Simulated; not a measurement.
# Bi2ZnTe4, PBE: a self-consistent calculation at fixed positions

Program: an electronic-structure code (development build), plane waves with its own PAW datasets. The cell is a known structure type with other elements put in, then strained and with its atoms displaced. It was generated, and needn't be a real material.

## Input

Lengths are in Å, energies in eV and positions fractional. Keys for the starting density, mixing and convergence are left out.

```yaml
crystal:
  lattice:
    - [-0.005586, 6.441179, 0.019708]
    - [6.419896, -0.005586, 0.049869]
    - [3.157302, 3.198096, -6.235145]
  atoms:
    - { symbol: Bi, position: [0.500434, 0.509984, 0.997453] }
    - { symbol: Bi, position: [0.749948, 0.248798, 0.502632] }
    - { symbol: Zn, position: [0.992283, 0.000242, 0.994065] }
    - { symbol: Te, position: [0.36875, 0.367987, 0.758675] }
    - { symbol: Te, position: [0.613662, 0.143502, 0.250196] }
    - { symbol: Te, position: [0.873503, 0.880784, 0.740871] }
    - { symbol: Te, position: [0.132304, 0.639093, 0.245845] }
kpoints:
  mp_grid: { grid: [3, 3, 3], shift: [0.5, 0.0, 0.5] }
magnetization:
  spin_polarized: false
scf:
  occupations: { method: fermi_dirac }
  lower_state_search: "off"
hamiltonian:
  pseudopotentials: { kind: paw }
  xc: pbe
basis:
  ecutwfc: 420
```

## Result

- Free energy: -56030.0278 eV per cell, -8004.2897 eV per atom (its zero depends on the PAW datasets)
- Energy extrapolated to zero smearing: -56030.0174 eV per cell
- Valence electrons: 106
- k-points at the start of the run: 14
- Spin: not polarised

Electrons near each atom are the smooth valence density's integral over a sphere (radii in Å: Bi 1.40, Zn 1.40, Te 1.40). The spheres may overlap, only waves up to 11 Å⁻¹ are summed, and the values aren't ionic charges.

| Atom | Electrons |
|---|---|
| Bi 1 | 12.99 |
| Bi 2 | 12.96 |
| Zn 3 | 11.02 |
| Te 4 | 14.21 |
| Te 5 | 14.22 |
| Te 6 | 14.24 |
| Te 7 | 14.18 |

Long-wave Fourier components of the smooth valence density, as its integral over the cell times exp(-iG·r), in electrons:

| h k l | d, Å | Re | Im |
|---|---|---|---|
| 0 0 1 | 6.269 | 11.1 | 0.76 |
| 0 1 0 | 5.751 | -0.93 | -12.4 |
| 1 0 0 | 5.744 | -2.35 | 11.2 |
| 1 0 1 | 5.715 | -3.38 | -11.3 |
| 0 1 1 | 5.678 | -2.13 | 13.3 |
| 1 -1 0 | 4.551 | 10.0 | -1.11 |
| 1 1 1 | 4.543 | 9.71 | -2.24 |
| 1 1 0 | 3.706 | 29.7 | 44.0 |
| 1 -1 1 | 3.695 | 24.9 | 45.2 |
| 1 -1 -1 | 3.671 | 30.8 | -43.2 |
| 1 1 2 | 3.652 | 27.3 | -43.2 |
| 0 1 -1 | 3.528 | -1.71 | 7.97 |
| 1 0 -1 | 3.516 | 0.14 | -10.9 |
| 1 0 2 | 3.496 | 2.12 | 8.88 |

This state isn't known to be the ground state.
